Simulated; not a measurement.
# Ni2Ta2, PBE: a self-consistent calculation at fixed positions

Program: an electronic-structure code (development build), plane waves with its own PAW datasets. The cell is a known structure type with other elements put in, at an estimated volume. It was generated, and needn't be a real material.

## Input

Lengths are in Å, energies in eV and positions fractional. Keys for the starting density, mixing and convergence are left out.

```yaml
crystal:
  lattice:
    - [6.103148, 0.0, 0.0]
    - [0.0, 3.051574, 0.0]
    - [0.0, 0.0, 3.100902]
  atoms:
    - { symbol: Ni, position: [0.0, 0.0, 0.0], spin: 1.31, spin_axis: [0.0, 0.0, 1.0] }
    - { symbol: Ta, position: [0.25, 0.5, 0.5] }
    - { symbol: Ni, position: [0.5, 0.0, 0.0], spin: 1.31, spin_axis: [0.86603, 0.0, 0.5] }
    - { symbol: Ta, position: [0.75, 0.5, 0.5] }
kpoints:
  mp_grid: { grid: [3, 6, 6], shift: [0.0, 0.0, 0.5] }
magnetization:
  noncollinear: true
  spin_orbit: false
scf:
  occupations: { method: fermi_dirac, width: 0.0753 }
hamiltonian:
  pseudopotentials: { kind: paw }
  xc: pbe
basis:
  ecutwfc: 420
```

## Result

The moments were held by a constraint that the input above leaves out: spin_locking {"lock_directions": true}.

- Free energy: -31544.3357 eV per cell, -7886.0839 eV per atom (its zero depends on the PAW datasets)
- Energy extrapolated to zero smearing: -31544.2830 eV per cell
- Valence electrons: 62
- k-points at the start of the run: 24
- Spin: spinor wavefunctions, with every site's spin moment under 0.01 μB

Electrons near each atom are the smooth valence density's integral over a sphere (radii in Å: Ni 1.38, Ta 1.40). The spheres may overlap, only waves up to 11 Å⁻¹ are summed, and the values aren't ionic charges.

| Atom | Electrons |
|---|---|
| Ni 1 | 18.01 |
| Ta 2 | 11.27 |
| Ni 3 | 18.01 |
| Ta 4 | 11.27 |

Long-wave Fourier components of the smooth valence density, as the integral over the cell of the density times exp(-iG·r), in electrons:

| h k l | d, Å | Re | Im |
|---|---|---|---|
| 0 0 1 | 3.101 | 14.1 | 0.00 |
| 0 1 0 | 3.052 | 14.1 | 0.00 |
| 2 0 0 | 3.052 | 14.1 | 0.00 |
| 0 1 1 | 2.175 | 30.3 | 0.00 |
| 0 1 -1 | 2.175 | 30.3 | 0.00 |
| 2 0 1 | 2.175 | 30.3 | 0.00 |
| 2 0 -1 | 2.175 | 30.3 | 0.00 |
| 2 1 0 | 2.158 | 30.1 | 0.00 |
| 2 -1 0 | 2.158 | 30.1 | 0.00 |
| 2 1 1 | 1.771 | 13.4 | 0.00 |
| 2 1 -1 | 1.771 | 13.4 | 0.00 |
| 2 -1 1 | 1.771 | 13.4 | 0.00 |
| 2 -1 -1 | 1.771 | 13.4 | 0.00 |
| 0 0 2 | 1.550 | 19.9 | 0.00 |
